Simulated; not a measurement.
# Sb4Ni2S8, a composed functional: a self-consistent calculation at fixed positions

Program: an electronic-structure code (development build), plane waves with its own PAW datasets. The cell is a known structure type with other elements put in, then strained and with its atoms displaced. It was generated, and needn't be a real material.

## Input

Lengths are in Å, energies in eV and positions fractional. Keys for the starting density, mixing and convergence are left out.

```yaml
crystal:
  lattice:
    - [-0.115347, 5.343604, 5.274454]
    - [5.147698, -0.007247, 5.166355]
    - [5.218299, 5.306105, -0.077849]
  atoms:
    - { symbol: Sb, position: [0.620931, 0.64091, 0.615022] }
    - { symbol: Sb, position: [0.126639, 0.629051, 0.623414] }
    - { symbol: Sb, position: [0.626735, 0.626134, 0.122817] }
    - { symbol: Sb, position: [0.625528, 0.126805, 0.626892] }
    - { symbol: Ni, position: [0.992306, 0.005035, 0.002281] }
    - { symbol: Ni, position: [0.251196, 0.251853, 0.247506] }
    - { symbol: S, position: [0.377063, 0.387562, 0.376068] }
    - { symbol: S, position: [0.399196, 0.856684, 0.872496] }
    - { symbol: S, position: [0.378839, 0.378928, 0.851981] }
    - { symbol: S, position: [0.864744, 0.407815, 0.860804] }
    - { symbol: S, position: [0.843452, 0.386787, 0.38869] }
    - { symbol: S, position: [0.85856, 0.879955, 0.868937] }
    - { symbol: S, position: [0.39722, 0.850249, 0.3753] }
    - { symbol: S, position: [0.860894, 0.863456, 0.407438] }
kpoints:
  mp_grid: { grid: [3, 3, 3], shift: [0.5, 0.5, 0.5] }
magnetization:
  spin_polarized: false
scf:
  occupations: { method: fermi_dirac }
  lower_state_search: "off"
hamiltonian:
  pseudopotentials: { kind: paw }
  xc: { exchange: b88, correlation: none }
basis:
  ecutwfc: 420
```

## Result

- Free energy: -44446.3596 eV per cell, -3174.7400 eV per atom (its zero depends on the PAW datasets)
- Energy extrapolated to zero smearing: -44446.1099 eV per cell
- Valence electrons: 144
- k-points at the start of the run: 14
- Spin: not polarised

Electrons near each atom are the smooth valence density's integral over a sphere (radii in Å: Sb 1.40, Ni 1.38, S 1.32). The spheres may overlap, only waves up to 11 Å⁻¹ are summed, and the values aren't ionic charges.

| Atom | Electrons |
|---|---|
| Sb 1 | 13.26 |
| Sb 2 | 13.16 |
| Sb 3 | 13.20 |
| Sb 4 | 13.20 |
| Ni 5 | 17.27 |
| Ni 6 | 17.30 |
| S 7 | 5.43 |
| S 8 | 5.45 |
| S 9 | 5.45 |
| S 10 | 5.46 |
| S 11 | 5.46 |
| S 12 | 5.46 |
| S 13 | 5.50 |
| S 14 | 5.50 |

Long-wave Fourier components of the smooth valence density, as its integral over the cell times exp(-iG·r), in electrons:

| h k l | d, Å | Re | Im |
|---|---|---|---|
| 1 0 0 | 6.193 | -4.49 | 4.66 |
| 0 0 1 | 6.135 | -3.47 | 2.75 |
| 0 1 0 | 6.024 | -2.76 | 4.19 |
| 1 1 1 | 6.013 | -3.22 | -2.48 |
| 1 0 1 | 5.328 | 0.14 | 0.49 |
| 1 1 0 | 5.257 | -1.11 | 0.64 |
| 0 1 1 | 5.238 | 0.16 | -0.76 |
| 1 0 -1 | 3.778 | 30.1 | -0.46 |
| 2 1 1 | 3.752 | 29.9 | -0.21 |
| 1 -1 0 | 3.751 | 30.1 | 3.10 |
| 0 1 -1 | 3.732 | 29.9 | -2.48 |
| 1 1 2 | 3.720 | 29.9 | -1.32 |
| 1 2 1 | 3.647 | 29.7 | 1.41 |
| 2 0 1 | 3.227 | 25.9 | 28.3 |

This state isn't known to be the ground state.
